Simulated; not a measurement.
# F6KAgRbCs, PBE: a self-consistent calculation at fixed positions

Program: an electronic-structure code (development build), plane waves with its own PAW datasets. The cell is a crystal's, with a point defect. It was generated, and needn't be a real material.

## Input

Lengths are in Å, energies in eV and positions fractional. Keys for the starting density, mixing and convergence are left out.

```yaml
crystal:
  lattice:
    - [0.097884, 4.749543, 4.521528]
    - [4.466221, 0.128908, 4.490505]
    - [4.386583, 4.638882, 0.208546]
  atoms:
    - { symbol: F, position: [0.770877, 0.216669, 0.236269] }
    - { symbol: F, position: [0.207455, 0.785914, 0.22979] }
    - { symbol: F, position: [0.246236, 0.77727, 0.756676] }
    - { symbol: F, position: [0.782424, 0.23175, 0.7719] }
    - { symbol: F, position: [0.230534, 0.223892, 0.765208] }
    - { symbol: F, position: [0.766219, 0.776715, 0.230387] }
    - { symbol: K, position: [0.496417, 0.490984, 0.499177] }
    - { symbol: Ag, position: [0.000571, 0.020291, 0.984997] }
    - { symbol: Rb, position: [0.237446, 0.254899, 0.262699] }
    - { symbol: Cs, position: [0.748711, 0.764281, 0.731772] }
kpoints:
  mp_grid: { grid: [4, 4, 4], shift: [0.5, 0.5, 0.5] }
magnetization:
  spin_polarized: false
scf:
  occupations: { method: fermi_dirac }
  lower_state_search: "off"
hamiltonian:
  pseudopotentials: { kind: paw }
  xc: pbe
basis:
  ecutwfc: 420
```

## Result

- Free energy: -22920.2449 eV per cell, -2292.0245 eV per atom (its zero depends on the PAW datasets)
- Energy extrapolated to zero smearing: -22920.1190 eV per cell
- Valence electrons: 88
- k-points at the start of the run: 32
- Spin: not polarised

Electrons near each atom are the smooth valence density's integral over a sphere (radii in Å: F 0.96, K 1.40, Ag 1.40, Rb 1.40, Cs 1.40). The spheres may overlap, only waves up to 11 Å⁻¹ are summed, and the values aren't ionic charges.

| Atom | Electrons |
|---|---|
| F 1 | 6.71 |
| F 2 | 6.67 |
| F 3 | 6.67 |
| F 4 | 6.69 |
| F 5 | 6.73 |
| F 6 | 6.66 |
| K 7 | 7.98 |
| Ag 8 | 18.55 |
| Rb 9 | 7.44 |
| Cs 10 | 6.71 |

Long-wave Fourier components of the smooth valence density, as its integral over the cell times exp(-iG·r), in electrons:

| h k l | d, Å | Re | Im |
|---|---|---|---|
| 1 1 1 | 5.324 | 16.6 | -0.63 |
| 1 0 0 | 5.164 | 14.9 | -0.74 |
| 0 1 0 | 5.129 | 16.0 | -3.07 |
| 0 0 1 | 5.001 | 11.6 | 0.80 |
| 1 0 1 | 4.625 | 24.2 | 0.51 |
| 1 1 0 | 4.394 | 23.6 | -2.17 |
| 0 1 1 | 4.375 | 23.7 | -0.68 |
| 2 1 1 | 3.273 | 16.6 | -0.73 |
| 1 1 2 | 3.182 | 15.5 | 1.88 |
| 1 -1 0 | 3.174 | 15.9 | 2.24 |
| 1 2 1 | 3.165 | 15.8 | -3.06 |
| 0 1 -1 | 3.105 | 14.7 | -2.27 |
| 1 0 -1 | 3.040 | 14.1 | 0.50 |
| 2 1 2 | 2.816 | 4.40 | -1.13 |

This state isn't known to be the ground state.
